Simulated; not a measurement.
# ErH2DyC2Ni, PBE: a self-consistent calculation at fixed positions

Program: an electronic-structure code (development build), plane waves with its own PAW datasets. The cell is a stack of two films. It was generated, and needn't be a real material.

## Input

Lengths are in Å, energies in eV and positions fractional. Keys for the starting density, mixing and convergence are left out.

```yaml
crystal:
  lattice:
    - [3.71716, 0.109212, -0.063516]
    - [1.551205, 3.390149, -0.031957]
    - [-0.127162, -0.015687, 7.357471]
  atoms:
    - { symbol: Er, position: [0.638359, 0.061315, 0.186978] }
    - { symbol: H, position: [0.965405, 0.399691, 0.272938] }
    - { symbol: H, position: [0.307217, 0.723412, 0.096733] }
    - { symbol: Dy, position: [0.036225, 0.996218, 0.825441] }
    - { symbol: C, position: [0.188896, 0.432906, 0.558337] }
    - { symbol: C, position: [0.496088, 0.134597, 0.563844] }
    - { symbol: Ni, position: [0.673626, 0.602632, 0.560993] }
kpoints:
  mp_grid: { grid: [5, 5, 3], shift: [0.0, 0.0, 0.0] }
magnetization:
  spin_polarized: false
scf:
  occupations: { method: fermi_dirac }
  lower_state_search: "off"
hamiltonian:
  pseudopotentials: { kind: paw }
  xc: pbe
basis:
  ecutwfc: 420
```

## Result

- Free energy: -29060.2874 eV per cell, -4151.4696 eV per atom (its zero depends on the PAW datasets)
- Energy extrapolated to zero smearing: -29059.6524 eV per cell
- Valence electrons: 70
- k-points at the start of the run: 38
- Spin: not polarised

Electrons near each atom are the smooth valence density's integral over a sphere (radii in Å: Er 1.40, H 0.66, Dy 1.40, C 1.06, Ni 1.38). The spheres may overlap, only waves up to 11 Å⁻¹ are summed, and the values aren't ionic charges.

| Atom | Electrons |
|---|---|
| Er 1 | 20.02 |
| H 2 | 0.65 |
| H 3 | 0.67 |
| Dy 4 | 17.97 |
| C 5 | 4.69 |
| C 6 | 4.68 |
| Ni 7 | 18.63 |

Long-wave Fourier components of the smooth valence density, as its integral over the cell times exp(-iG·r), in electrons:

| h k l | d, Å | Re | Im |
|---|---|---|---|
| 0 0 1 | 7.354 | -5.92 | 5.19 |
| 0 0 2 | 3.677 | -5.65 | -14.8 |
| 0 1 0 | 3.343 | 15.2 | 0.41 |
| 1 0 0 | 3.334 | -4.40 | 18.4 |
| 1 1 0 | 3.161 | 2.60 | 0.64 |
| 1 0 -1 | 3.071 | 0.00 | -23.1 |
| 0 1 -1 | 3.047 | 29.2 | -1.65 |
| 0 1 1 | 3.040 | 14.3 | -11.1 |
| 1 0 1 | 3.003 | 17.7 | 9.40 |
| 1 1 -1 | 2.937 | -8.27 | 0.26 |
| 1 1 1 | 2.872 | 27.2 | 26.0 |
| 1 0 -2 | 2.507 | -20.7 | -19.1 |
| 0 1 -2 | 2.477 | -22.1 | 0.06 |
| 0 1 2 | 2.470 | -20.8 | 15.0 |

This state isn't known to be the ground state.
